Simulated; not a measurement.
# Ca2Pt2O6, a composed functional: a self-consistent calculation at fixed positions

Program: an electronic-structure code (development build), plane waves with its own PAW datasets. The cell matches entry 9010961 of the Crystallography Open Database, at 0.989 times its volume per atom.

## Input

Lengths are in Å, energies in eV and positions fractional. Keys for the starting density, mixing and convergence are left out.

```yaml
crystal:
  lattice:
    - [3.114323, 0.0, 0.0]
    - [1.557162, -4.941256, 0.0]
    - [0.0, 0.0, -7.322945]
  atoms:
    - { symbol: Ca, position: [0.25, 0.5, 0.75] }
    - { symbol: Ca, position: [0.75, 0.5, 0.25] }
    - { symbol: Pt, position: [0.0, 0.0, 0.0] }
    - { symbol: Pt, position: [0.0, 0.0, 0.5] }
    - { symbol: O, position: [0.9253, 0.1494, 0.75] }
    - { symbol: O, position: [0.0747, 0.8506, 0.25] }
    - { symbol: O, position: [0.623, 0.754, 0.9549] }
    - { symbol: O, position: [0.377, 0.246, 0.4549] }
    - { symbol: O, position: [0.377, 0.246, 0.0451] }
    - { symbol: O, position: [0.623, 0.754, 0.5451] }
kpoints:
  mp_grid: { grid: [6, 4, 3], shift: [0.0, 0.0, 0.5] }
magnetization:
  spin_polarized: false
scf:
  occupations: { method: fermi_dirac }
  lower_state_search: "off"
hamiltonian:
  pseudopotentials: { kind: paw }
  xc:
    exchange: { pbe: { weight: 1.0, kappa: 1.181, mu: 0.1936 } }
    correlation: pbe
basis:
  ecutwfc: 420
```

## Result

- Free energy: -32001.1820 eV per cell, -3200.1182 eV per atom (its zero depends on the PAW datasets)
- Energy extrapolated to zero smearing: -32001.1816 eV per cell
- Valence electrons: 92
- k-points at the start of the run: 28
- Spin: not polarised

Electrons near each atom are the smooth valence density's integral over a sphere (radii in Å: Ca 1.40, Pt 1.40, O 0.95). The spheres may overlap, only waves up to 11 Å⁻¹ are summed, and the values aren't ionic charges.

| Atom | Electrons |
|---|---|
| Ca 1 | 8.62 |
| Ca 2 | 8.62 |
| Pt 3 | 17.69 |
| Pt 4 | 17.69 |
| O 5 | 5.77 |
| O 6 | 5.77 |
| O 7 | 5.72 |
| O 8 | 5.72 |
| O 9 | 5.72 |
| O 10 | 5.72 |

Long-wave Fourier components of the smooth valence density, as its integral over the cell times exp(-iG·r), in electrons:

| h k l | d, Å | Re | Im |
|---|---|---|---|
| 0 1 0 | 4.941 | 20.6 | 0.00 |
| 0 1 1 | 4.096 | 2.63 | 0.00 |
| 0 1 -1 | 4.096 | -2.63 | 0.00 |
| 0 0 2 | 3.662 | 18.4 | 0.00 |
| 1 0 0 | 2.970 | 16.3 | 0.00 |
| 1 1 0 | 2.970 | 16.3 | 0.00 |
| 0 1 2 | 2.942 | 27.1 | 0.00 |
| 0 1 -2 | 2.942 | 27.1 | 0.00 |
| 1 0 1 | 2.752 | 3.36 | 0.00 |
| 1 0 -1 | 2.752 | -3.36 | 0.00 |
| 1 1 1 | 2.752 | -3.36 | 0.00 |
| 1 1 -1 | 2.752 | 3.36 | 0.00 |
| 0 2 0 | 2.471 | 8.91 | 0.00 |
| 0 2 1 | 2.341 | 6.70 | 0.00 |

This state isn't known to be the ground state.
